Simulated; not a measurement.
# Pb2Cl2F2, a composed functional: a self-consistent calculation at fixed positions

Program: an electronic-structure code (development build), plane waves with its own PAW datasets. The cell is a known structure type with other elements put in, at an estimated volume, with no exact symmetry. It was generated, and needn't be a real material.

## Input

Lengths are in Å, energies in eV and positions fractional. Keys for the starting density, mixing and convergence are left out.

```yaml
crystal:
  lattice:
    - [4.17886036, 0.0280985, 0.02761868]
    - [0.0280985, 4.15834771, -0.03850445]
    - [0.04868723, -0.06787808, 7.33966213]
  atoms:
    - { symbol: Pb, position: [0.998114, 0.507655, 0.204658] }
    - { symbol: Pb, position: [0.503606, 0.013484, 0.800569] }
    - { symbol: Cl, position: [0.99357, 0.501373, 0.653536] }
    - { symbol: Cl, position: [0.508783, 0.011087, 0.352942] }
    - { symbol: F, position: [0.504179, 0.500928, 0.0096] }
    - { symbol: F, position: [0.996597, 0.998185, 0.00142] }
kpoints:
  mp_grid: { grid: [4, 4, 3], shift: [0.5, 0.0, 0.5] }
magnetization:
  spin_polarized: false
scf:
  occupations: { method: fermi_dirac }
  lower_state_search: "off"
hamiltonian:
  pseudopotentials: { kind: paw }
  xc:
    exchange: { pbe: { weight: 1.0, kappa: 1.07, mu: 0.1669 } }
    correlation: pbesol
basis:
  ecutwfc: 420
```

## Result

- Free energy: -27433.7793 eV per cell, -4572.2965 eV per atom (its zero depends on the PAW datasets)
- Energy extrapolated to zero smearing: -27433.7793 eV per cell
- Valence electrons: 56
- k-points at the start of the run: 24
- Spin: not polarised

Electrons near each atom are the smooth valence density's integral over a sphere (radii in Å: Pb 1.40, Cl 1.28, F 0.96). The spheres may overlap, only waves up to 11 Å⁻¹ are summed, and the values aren't ionic charges.

| Atom | Electrons |
|---|---|
| Pb 1 | 11.71 |
| Pb 2 | 11.71 |
| Cl 3 | 6.18 |
| Cl 4 | 6.18 |
| F 5 | 6.67 |
| F 6 | 6.67 |

Long-wave Fourier components of the smooth valence density, as its integral over the cell times exp(-iG·r), in electrons:

| h k l | d, Å | Re | Im |
|---|---|---|---|
| 0 0 1 | 7.338 | 13.3 | -0.45 |
| 1 0 0 | 4.178 | 0.01 | 1.11 |
| 0 1 0 | 4.157 | -0.03 | -0.54 |
| 0 0 2 | 3.669 | -5.41 | -0.23 |
| 1 0 1 | 3.652 | -0.15 | -9.15 |
| 0 1 -1 | 3.647 | -0.69 | -9.68 |
| 1 0 -1 | 3.610 | -0.09 | 9.32 |
| 0 1 1 | 3.589 | 0.95 | 9.91 |
| 1 1 0 | 2.967 | -10.7 | 1.37 |
| 1 -1 0 | 2.927 | -10.4 | -1.15 |
| 0 1 -2 | 2.777 | -0.20 | -13.8 |
| 1 0 2 | 2.776 | -0.54 | -13.1 |
| 1 1 -1 | 2.755 | 10.1 | 0.48 |
| 1 1 1 | 2.748 | 9.95 | -0.23 |

This state isn't known to be the ground state.
